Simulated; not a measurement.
# GdCu, r2SCAN: a self-consistent calculation at fixed positions

Program: an electronic-structure code (development build), plane waves with its own PAW datasets. The cell matches entry 2310294 of the Crystallography Open Database, at 0.996 times its volume per atom.

## Input

Lengths are in Å, energies in eV and positions fractional. Keys for the starting density, mixing and convergence are left out.

```yaml
crystal:
  lattice:
    - [3.49772739, 0.0, 0.0]
    - [0.0, 3.49772739, 0.0]
    - [0.0, 0.0, 3.49772739]
  atoms:
    - { symbol: Gd, position: [0.5, 0.5, 0.5] }
    - { symbol: Cu, position: [0.0, 0.0, 0.0] }
kpoints:
  mp_grid: { grid: [5, 5, 5], shift: [0.0, 0.0, 0.0] }
magnetization:
  spin_polarized: false
scf:
  occupations: { method: cold, width: 0.0103 }
hamiltonian:
  pseudopotentials: { kind: paw }
  xc: r2scan
basis:
  ecutwfc: 500
```

## Result

- Free energy: -15969.7874 eV per cell, -7984.8937 eV per atom (its zero depends on the PAW datasets)
- Energy extrapolated to zero smearing: -15969.7873 eV per cell
- Valence electrons: 37
- k-points at the start of the run: 63 (the crystal's symmetry wasn't imposed)
- Spin: not polarised

Electrons near each atom are the smooth valence density's integral over a sphere (radii in Å: Gd 1.40, Cu 1.40). The spheres may overlap, only waves up to 11 Å⁻¹ are summed, and the values aren't ionic charges.

| Atom | Electrons |
|---|---|
| Gd 1 | 15.81 |
| Cu 2 | 18.45 |

Long-wave Fourier components of the smooth valence density, as its integral over the cell times exp(-iG·r), in electrons:

| h k l | d, Å | Re | Im |
|---|---|---|---|
| 0 0 1 | 3.498 | 3.74 | 0.00 |
| 0 1 0 | 3.498 | 3.74 | 0.00 |
| 1 0 0 | 3.498 | 3.74 | 0.00 |
| 0 1 1 | 2.473 | 21.9 | 0.00 |
| 0 1 -1 | 2.473 | 21.9 | 0.00 |
| 1 0 1 | 2.473 | 21.9 | 0.00 |
| 1 0 -1 | 2.473 | 21.9 | 0.00 |
| 1 1 0 | 2.473 | 21.9 | 0.00 |
| 1 -1 0 | 2.473 | 21.9 | 0.00 |
| 1 1 1 | 2.019 | 4.57 | 0.00 |
| 1 1 -1 | 2.019 | 4.60 | 0.00 |
| 1 -1 1 | 2.019 | 4.57 | 0.00 |
| 1 -1 -1 | 2.019 | 4.57 | 0.00 |
| 0 0 2 | 1.749 | 15.4 | 0.00 |

This state isn't known to be the ground state.
